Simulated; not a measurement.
# K2BiF6Cd2Ti2O6, LDA: a self-consistent calculation at fixed positions

Program: an electronic-structure code (development build), plane waves with its own PAW datasets. The cell is a stack of two films. It was generated, and needn't be a real material.

## Input

Lengths are in Å, energies in eV and positions fractional. Keys for the starting density, mixing and convergence are left out.

```yaml
crystal:
  lattice:
    - [5.1231, 0.006846, 0.003313]
    - [-0.007918, -5.904162, -0.001317]
    - [0.006396, 0.002198, 9.88568]
  atoms:
    - { symbol: K, position: [0.776322, 0.664961, 0.293388] }
    - { symbol: K, position: [0.440252, 0.081774, 0.431614] }
    - { symbol: Bi, position: [0.139016, 0.083811, 0.121095] }
    - { symbol: F, position: [0.409739, 0.881381, 0.196354] }
    - { symbol: F, position: [0.376203, 0.37229, 0.156764] }
    - { symbol: F, position: [0.383201, 0.583752, 0.452414] }
    - { symbol: F, position: [0.853112, 0.276924, 0.029534] }
    - { symbol: F, position: [0.95567, 0.088086, 0.286289] }
    - { symbol: F, position: [0.893221, 0.879504, 0.019924] }
    - { symbol: Cd, position: [0.412729, 0.693156, 0.650291] }
    - { symbol: Cd, position: [0.894124, 0.847193, 0.845826] }
    - { symbol: Ti, position: [0.413106, 0.296462, 0.84503] }
    - { symbol: Ti, position: [0.915306, 0.216913, 0.686733] }
    - { symbol: O, position: [0.556852, 0.405402, 0.649524] }
    - { symbol: O, position: [0.553118, 0.648429, 0.849145] }
    - { symbol: O, position: [0.110745, 0.551916, 0.755319] }
    - { symbol: O, position: [0.758286, 0.170611, 0.86989] }
    - { symbol: O, position: [0.744158, 0.856855, 0.638598] }
    - { symbol: O, position: [0.216097, 0.976289, 0.749211] }
kpoints:
  mp_grid: { grid: [4, 3, 2], shift: [0.5, 0.5, 0.0] }
magnetization:
  spin_polarized: false
scf:
  occupations: { method: fermi_dirac, width: 0.0309 }
  lower_state_search: "off"
hamiltonian:
  pseudopotentials: { kind: paw }
  xc: lda
basis:
  ecutwfc: 420
```

## Result

- Free energy: -44302.6932 eV per cell, -2331.7207 eV per atom (its zero depends on the PAW datasets)
- Energy extrapolated to zero smearing: -44302.6837 eV per cell
- Valence electrons: 175
- k-points at the start of the run: 12
- Spin: not polarised

Electrons near each atom are the smooth valence density's integral over a sphere (radii in Å: K 1.40, Bi 1.40, F 0.96, Cd 1.40, Ti 1.40, O 0.95). The spheres may overlap, only waves up to 11 Å⁻¹ are summed, and the values aren't ionic charges.

| Atom | Electrons |
|---|---|
| K 1 | 7.83 |
| K 2 | 7.83 |
| Bi 3 | 13.48 |
| F 4 | 6.74 |
| F 5 | 6.66 |
| F 6 | 6.67 |
| F 7 | 6.72 |
| F 8 | 6.77 |
| F 9 | 6.95 |
| Cd 10 | 19.73 |
| Cd 11 | 19.91 |
| Ti 12 | 10.84 |
| Ti 13 | 10.84 |
| O 14 | 5.64 |
| O 15 | 5.52 |
| O 16 | 5.53 |
| O 17 | 5.67 |
| O 18 | 5.56 |
| O 19 | 5.58 |

Long-wave Fourier components of the smooth valence density, as its integral over the cell times exp(-iG·r), in electrons:

| h k l | d, Å | Re | Im |
|---|---|---|---|
| 0 0 1 | 9.886 | 13.7 | 36.8 |
| 0 1 0 | 5.904 | 18.3 | 9.52 |
| 1 0 0 | 5.123 | -4.11 | 1.48 |
| 0 1 -1 | 5.070 | 30.1 | -3.26 |
| 0 1 1 | 5.068 | 2.23 | -22.1 |
| 0 0 2 | 4.943 | -33.8 | -7.97 |
| 1 0 1 | 4.551 | 16.9 | 6.84 |
| 1 0 -1 | 4.546 | 36.2 | 12.6 |
| 1 -1 0 | 3.875 | 34.3 | 15.9 |
| 1 1 0 | 3.864 | 26.1 | -0.47 |
| 0 1 -2 | 3.791 | 1.58 | -11.0 |
| 0 1 2 | 3.789 | -4.73 | -3.94 |
| 1 -1 1 | 3.609 | 5.76 | -13.5 |
| 1 -1 -1 | 3.606 | 28.5 | -15.1 |

This state isn't known to be the ground state.
